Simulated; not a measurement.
# Si2Mn2Tb, PBE: a self-consistent calculation at fixed positions

Program: an electronic-structure code (development build), plane waves with its own PAW datasets. The cell is strained, with displaced atoms. It was generated, and needn't be a real material.

## Input

Lengths are in Å, energies in eV and positions fractional. Keys for the starting density, mixing and convergence are left out.

```yaml
crystal:
  lattice:
    - [0.045396, 4.043591, 0.079123]
    - [3.972987, 0.045396, 0.006594]
    - [2.00041, 1.939117, -5.213504]
  atoms:
    - { symbol: Si, position: [0.358286, 0.374414, 0.247599] }
    - { symbol: Si, position: [0.629647, 0.63676, 0.767691] }
    - { symbol: Mn, position: [0.71185, 0.165698, 0.486652] }
    - { symbol: Mn, position: [0.227142, 0.774619, 0.550089] }
    - { symbol: Tb, position: [0.964469, 0.982347, 0.97781] }
kpoints:
  mp_grid: { grid: [5, 5, 4], shift: [0.0, 0.5, 0.0] }
magnetization:
  spin_polarized: false
scf:
  occupations: { method: fermi_dirac }
  lower_state_search: "off"
hamiltonian:
  pseudopotentials: { kind: paw }
  xc: pbe
basis:
  ecutwfc: 420
```

## Result

- Free energy: -19009.0499 eV per cell, -3801.8100 eV per atom (its zero depends on the PAW datasets)
- Energy extrapolated to zero smearing: -19008.5935 eV per cell
- Valence electrons: 57
- k-points at the start of the run: 51
- Spin: not polarised

Electrons near each atom are the smooth valence density's integral over a sphere (radii in Å: Si 1.40, Mn 1.40, Tb 1.40). The spheres may overlap, only waves up to 11 Å⁻¹ are summed, and the values aren't ionic charges.

| Atom | Electrons |
|---|---|
| Si 1 | 3.56 |
| Si 2 | 3.89 |
| Mn 3 | 14.88 |
| Mn 4 | 14.84 |
| Tb 5 | 16.91 |

Long-wave Fourier components of the smooth valence density, as its integral over the cell times exp(-iG·r), in electrons:

| h k l | d, Å | Re | Im |
|---|---|---|---|
| 0 0 1 | 5.253 | -9.75 | 5.18 |
| 1 0 0 | 3.822 | 9.79 | 2.76 |
| 1 0 1 | 3.722 | 15.5 | 5.26 |
| 0 1 0 | 3.719 | 18.7 | 3.09 |
| 0 1 1 | 3.712 | -1.84 | 2.72 |
| 1 1 1 | 2.865 | -4.38 | 0.60 |
| 1 -1 0 | 2.801 | -6.40 | 1.27 |
| 1 0 -1 | 2.700 | 8.97 | 0.09 |
| 0 1 -1 | 2.630 | 8.73 | -1.13 |
| 0 0 2 | 2.627 | 25.5 | -1.00 |
| 0 1 2 | 2.623 | 23.2 | 3.23 |
| 1 0 2 | 2.596 | 1.59 | 5.22 |
| 1 1 0 | 2.548 | 25.2 | 9.68 |
| 1 -1 -1 | 2.498 | 25.9 | 1.67 |

This state isn't known to be the ground state.
